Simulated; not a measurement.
# Ag4Cr4Se8, PBE: a self-consistent calculation at fixed positions

Program: an electronic-structure code (development build), plane waves with its own PAW datasets. The cell is disordered. It was generated, and needn't be a real material.

## Input

Lengths are in Å, energies in eV and positions fractional. Keys for the starting density, mixing and convergence are left out.

```yaml
crystal:
  lattice:
    - [6.546103, 1.730256, 0.009033]
    - [0.630619, 7.949964, 0.719283]
    - [0.543818, -0.766867, 6.434773]
  atoms:
    - { symbol: Ag, position: [0.65003, 0.379759, 0.499411] }
    - { symbol: Ag, position: [0.766447, 0.817333, 0.519112] }
    - { symbol: Ag, position: [0.107086, 0.004068, 0.607535] }
    - { symbol: Ag, position: [0.462097, 0.698698, 0.777374] }
    - { symbol: Cr, position: [0.214869, 0.618253, 0.45935] }
    - { symbol: Cr, position: [0.610069, 0.114661, 0.205853] }
    - { symbol: Cr, position: [0.311356, 0.378796, 0.794218] }
    - { symbol: Cr, position: [0.943429, 0.245082, 0.076067] }
    - { symbol: Se, position: [0.884352, 0.492344, 0.775963] }
    - { symbol: Se, position: [0.489728, 0.486637, 0.11924] }
    - { symbol: Se, position: [0.029165, 0.75175, 0.862] }
    - { symbol: Se, position: [0.34511, 0.047922, 0.931864] }
    - { symbol: Se, position: [0.204514, 0.281642, 0.374101] }
    - { symbol: Se, position: [0.545335, 0.793902, 0.172976] }
    - { symbol: Se, position: [0.937924, 0.583226, 0.178472] }
    - { symbol: Se, position: [0.696165, 0.113845, 0.785523] }
kpoints:
  mp_grid: { grid: [3, 3, 3], shift: [0.5, 0.5, 0.0] }
magnetization:
  spin_polarized: false
scf:
  occupations: { method: fermi_dirac }
  lower_state_search: "off"
hamiltonian:
  pseudopotentials: { kind: paw }
  xc: pbe
basis:
  ecutwfc: 420
```

## Result

- Free energy: -87616.0138 eV per cell, -5476.0009 eV per atom (its zero depends on the PAW datasets)
- Energy extrapolated to zero smearing: -87615.6321 eV per cell
- Valence electrons: 260
- k-points at the start of the run: 14
- Spin: not polarised

Electrons near each atom are the smooth valence density's integral over a sphere (radii in Å: Ag 1.40, Cr 1.40, Se 1.40). The spheres may overlap, only waves up to 11 Å⁻¹ are summed, and the values aren't ionic charges.

| Atom | Electrons |
|---|---|
| Ag 1 | 17.98 |
| Ag 2 | 17.97 |
| Ag 3 | 17.92 |
| Ag 4 | 18.03 |
| Cr 5 | 12.90 |
| Cr 6 | 12.89 |
| Cr 7 | 12.91 |
| Cr 8 | 12.86 |
| Se 9 | 14.94 |
| Se 10 | 14.94 |
| Se 11 | 14.91 |
| Se 12 | 14.98 |
| Se 13 | 14.85 |
| Se 14 | 14.97 |
| Se 15 | 14.93 |
| Se 16 | 14.92 |

Long-wave Fourier components of the smooth valence density, as its integral over the cell times exp(-iG·r), in electrons:

| h k l | d, Å | Re | Im |
|---|---|---|---|
| 0 1 0 | 7.552 | -18.2 | 4.45 |
| 0 0 1 | 6.489 | 2.68 | 20.2 |
| 1 0 0 | 6.379 | -10.2 | 8.05 |
| 1 1 0 | 5.940 | -6.83 | 2.26 |
| 0 1 -1 | 5.025 | 12.8 | -14.3 |
| 0 1 1 | 4.825 | -10.4 | 9.13 |
| 1 0 1 | 4.699 | -3.81 | 7.85 |
| 1 1 1 | 4.439 | -12.0 | 7.43 |
| 1 0 -1 | 4.413 | -19.4 | -13.1 |
| 1 1 -1 | 4.326 | -10.8 | -31.7 |
| 1 -1 0 | 4.231 | 1.65 | -1.43 |
| 1 2 0 | 3.858 | -5.41 | -12.3 |
| 0 2 0 | 3.776 | -5.34 | -10.2 |
| 1 -1 1 | 3.654 | -11.6 | 2.97 |

This state isn't known to be the ground state.
